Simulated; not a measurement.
# BrNC7H4, r2SCAN: a self-consistent calculation at fixed positions

Program: an electronic-structure code (development build), plane waves with its own PAW datasets. The cell is a slab in vacuum. It was generated, and needn't be a real material.

## Input

Lengths are in Å, energies in eV and positions fractional. Keys for the starting density, mixing and convergence are left out.

```yaml
crystal:
  lattice:
    - [6.407946, 0.0, 0.0]
    - [0.030676, -4.133244, 0.0]
    - [0.0, 0.0, 21.67304505]
  atoms:
    - { symbol: Br, position: [0.128312, 0.019141, 0.40951253] }
    - { symbol: "N", position: [0.870615, 0.839865, 0.60780776] }
    - { symbol: C, position: [0.300613, 0.216799, 0.46351719] }
    - { symbol: C, position: [0.512443, 0.294916, 0.44053705] }
    - { symbol: C, position: [0.263332, 0.306361, 0.51927789] }
    - { symbol: H, position: [0.546326, 0.21767, 0.39219224] }
    - { symbol: H, position: [0.098837, 0.217961, 0.53841191] }
    - { symbol: C, position: [0.646692, 0.450386, 0.47419028] }
    - { symbol: C, position: [0.399403, 0.455604, 0.55985601] }
    - { symbol: H, position: [0.813521, 0.514922, 0.45801899] }
    - { symbol: H, position: [0.354689, 0.523296, 0.60452508] }
    - { symbol: C, position: [0.596865, 0.529695, 0.53316122] }
    - { symbol: C, position: [0.743554, 0.723392, 0.57737149] }
kpoints:
  mp_grid: { grid: [3, 4, 1], shift: [0.5, 0.0, 0.0] }
magnetization:
  spin_polarized: false
scf:
  occupations: { method: fermi_dirac }
  lower_state_search: "off"
hamiltonian:
  pseudopotentials: { kind: paw }
  xc: r2scan
efield:
  axis: 3
  dipole_correction: true
  amplitude: -0.209
basis:
  ecutwfc: 500
```

## Result

- Free energy: -5000.2044 eV per cell, -384.6311 eV per atom (its zero depends on the PAW datasets)
- Energy extrapolated to zero smearing: -5000.2044 eV per cell
- Valence electrons: 44
- k-points at the start of the run: 7
- Spin: not polarised

Electrons near each atom are the smooth valence density's integral over a sphere (radii in Å: Br 1.40, N 1.02, C 1.06, H 0.66). The spheres may overlap, only waves up to 11 Å⁻¹ are summed, and the values aren't ionic charges.

| Atom | Electrons |
|---|---|
| Br 1 | 6.34 |
| N 2 | 5.26 |
| C 3 | 4.71 |
| C 4 | 4.71 |
| C 5 | 4.85 |
| H 6 | 0.84 |
| H 7 | 0.76 |
| C 8 | 4.88 |
| C 9 | 4.68 |
| H 10 | 0.79 |
| H 11 | 0.92 |
| C 12 | 4.64 |
| C 13 | 4.76 |

Long-wave Fourier components of the smooth valence density, as its integral over the cell times exp(-iG·r), in electrons:

| h k l | d, Å | Re | Im |
|---|---|---|---|
| 0 0 1 | 21.673 | -39.5 | 1.07 |
| 0 0 2 | 10.836 | 27.9 | -1.57 |
| 0 0 3 | 7.224 | -13.5 | 1.22 |
| 1 0 0 | 6.408 | -5.99 | -1.30 |
| 1 0 1 | 6.145 | 1.98 | 1.92 |
| 1 0 -1 | 6.145 | 10.9 | 1.12 |
| 1 0 2 | 5.516 | -0.51 | -2.53 |
| 1 0 -2 | 5.516 | -14.4 | -1.56 |
| 0 0 4 | 5.418 | 1.11 | -0.17 |
| 1 0 3 | 4.794 | 1.54 | 2.71 |
| 1 0 -3 | 4.794 | 14.4 | 2.41 |
| 0 0 5 | 4.335 | 6.12 | -1.09 |
| 1 0 4 | 4.137 | -3.74 | -2.27 |
| 1 0 -4 | 4.137 | -10.6 | -3.15 |

This state isn't known to be the ground state.
